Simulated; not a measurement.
# Ga4O2N4, HSE06: a self-consistent calculation at fixed positions

Program: an electronic-structure code (development build), plane waves with its own PAW datasets. The cell is a known structure type with other elements put in, at an estimated volume. It was generated, and needn't be a real material.

## Input

Lengths are in Å, energies in eV and positions fractional. Keys for the starting density, mixing and convergence are left out.

```yaml
crystal:
  lattice:
    - [4.548616, 2.827269, 0.0]
    - [4.548616, -2.827269, 0.0]
    - [0.0, 0.0, -4.989961]
  atoms:
    - { symbol: Ga, position: [0.33, 0.032, 0.729] }
    - { symbol: Ga, position: [0.67, 0.968, 0.229] }
    - { symbol: Ga, position: [0.968, 0.67, 0.729] }
    - { symbol: Ga, position: [0.032, 0.33, 0.229] }
    - { symbol: O, position: [0.204, 0.796, 0.77] }
    - { symbol: O, position: [0.796, 0.204, 0.27] }
    - { symbol: "N", position: [0.3465, 0.0931, 0.374] }
    - { symbol: "N", position: [0.6535, 0.9069, 0.874] }
    - { symbol: "N", position: [0.9069, 0.6535, 0.374] }
    - { symbol: "N", position: [0.0931, 0.3465, 0.874] }
kpoints:
  mp_grid: { grid: [2, 2, 2], shift: [0, 0, 0] }
magnetization:
  spin_polarized: false
scf:
  occupations: { method: fermi_dirac }
hamiltonian:
  pseudopotentials: { kind: paw }
  xc: hse06
basis:
  ecutwfc: 420
```

## Result

The hybrid ran on the mesh above. Its free energy and density were then corrected to a 4×4×4 mesh, by adding the change that a PBE run showed between the two meshes.

- Free energy: -17792.1439 eV per cell, -1779.2144 eV per atom (its zero depends on the PAW datasets)
- Valence electrons: 84
- k-points at the start of the run: 6
- Spin: not polarised

Electrons near each atom are the smooth valence density's integral over a sphere (radii in Å: Ga 1.40, O 0.95, N 1.02). The spheres may overlap, only waves up to 11 Å⁻¹ are summed, and the values aren't ionic charges.

| Atom | Electrons |
|---|---|
| Ga 1 | 14.57 |
| Ga 2 | 14.57 |
| Ga 3 | 14.57 |
| Ga 4 | 14.57 |
| O 5 | 5.88 |
| O 6 | 5.88 |
| N 7 | 5.17 |
| N 8 | 5.17 |
| N 9 | 5.17 |
| N 10 | 5.17 |

Long-wave Fourier components of the smooth valence density, as its integral over the cell times exp(-iG·r), in electrons:

| h k l | d, Å | Re | Im |
|---|---|---|---|
| 0 1 0 | 4.802 | 16.2 | 0.00 |
| 1 0 0 | 4.802 | 16.2 | 0.00 |
| 1 1 0 | 4.549 | -32.8 | 0.00 |
| 0 1 1 | 3.460 | -20.8 | -1.98 |
| 0 1 -1 | 3.460 | 20.8 | -1.98 |
| 1 0 1 | 3.460 | 20.8 | 1.98 |
| 1 0 -1 | 3.460 | -20.8 | 1.98 |
| 1 -1 0 | 2.827 | -17.9 | 0.00 |
| 1 2 0 | 2.672 | -21.8 | 0.00 |
| 2 1 0 | 2.672 | -21.8 | 0.00 |
| 0 0 2 | 2.495 | -39.1 | 5.04 |
| 1 -1 1 | 2.460 | 26.6 | 11.6 |
| 1 -1 -1 | 2.460 | -26.6 | 11.6 |
| 0 2 0 | 2.401 | 0.06 | 0.00 |

This state isn't known to be the ground state.
